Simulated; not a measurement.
# Se4VMo2, a composed functional: a self-consistent calculation at fixed positions

Program: an electronic-structure code (development build), plane waves with its own PAW datasets. The cell is a known structure type with other elements put in, at an estimated volume. It was generated, and needn't be a real material.

## Input

Lengths are in Å, energies in eV and positions fractional. Keys for the starting density, mixing and convergence are left out.

```yaml
crystal:
  lattice:
    - [0.0, 3.409227, 0.0]
    - [6.267457, 0.0, 0.0]
    - [-2.821641, 1.704613, -6.139432]
  atoms:
    - { symbol: Se, position: [0.3675, 0.9726, 0.265] }
    - { symbol: Se, position: [0.6325, 0.0274, 0.735] }
    - { symbol: V, position: [0.0, 0.0, 0.0] }
    - { symbol: Se, position: [0.8938, 0.4493, 0.2124] }
    - { symbol: Se, position: [0.1062, 0.5507, 0.7876] }
    - { symbol: Mo, position: [0.2561, 0.6904, 0.4878] }
    - { symbol: Mo, position: [0.7439, 0.3096, 0.5122] }
kpoints:
  mp_grid: { grid: [4, 2, 2], shift: [0, 0, 0] }
magnetization:
  spin_polarized: false
scf:
  occupations: { method: fermi_dirac, width: 0.0674 }
hamiltonian:
  pseudopotentials: { kind: paw }
  xc:
    exchange: pbe
    correlation: pbe
    exx: { coeff: 0.34, omega: 0.301 }
basis:
  ecutwfc: 420
```

## Result

The hybrid ran on the mesh above. Its free energy and density were then corrected to a 6×3×3 mesh, by adding the change that a PBE run showed between the two meshes.

- Free energy: -34715.6614 eV per cell, -4959.3802 eV per atom (its zero depends on the PAW datasets)
- Valence electrons: 105
- k-points at the start of the run: 12
- Spin: not polarised

Electrons near each atom are the smooth valence density's integral over a sphere (radii in Å: Se 1.40, V 1.40, Mo 1.40). The spheres may overlap, only waves up to 11 Å⁻¹ are summed, and the values aren't ionic charges.

| Atom | Electrons |
|---|---|
| Se 1 | 15.24 |
| Se 2 | 15.24 |
| V 3 | 12.26 |
| Se 4 | 15.28 |
| Se 5 | 15.28 |
| Mo 6 | 12.65 |
| Mo 7 | 12.65 |

Long-wave Fourier components of the smooth valence density, as its integral over the cell times exp(-iG·r), in electrons:

| h k l | d, Å | Re | Im |
|---|---|---|---|
| 0 0 1 | 6.139 | -8.26 | 0.00 |
| 0 1 0 | 5.695 | 3.70 | 0.00 |
| 0 1 -1 | 5.465 | 12.8 | 0.00 |
| 0 1 1 | 3.508 | 6.34 | 0.00 |
| 0 1 -2 | 3.349 | 6.35 | 0.00 |
| 1 0 0 | 3.285 | 10.7 | 0.00 |
| 1 0 1 | 3.285 | 10.7 | 0.00 |
| 0 2 -1 | 3.130 | 2.71 | 0.00 |
| 0 0 2 | 3.070 | -17.5 | 0.00 |
| 1 -1 1 | 2.994 | -0.90 | 0.00 |
| 1 1 0 | 2.994 | -0.90 | 0.00 |
| 0 2 0 | 2.847 | 34.1 | 0.00 |
| 0 2 -2 | 2.733 | -41.2 | 0.00 |
| 1 -1 0 | 2.717 | -39.9 | 0.00 |

This state isn't known to be the ground state.
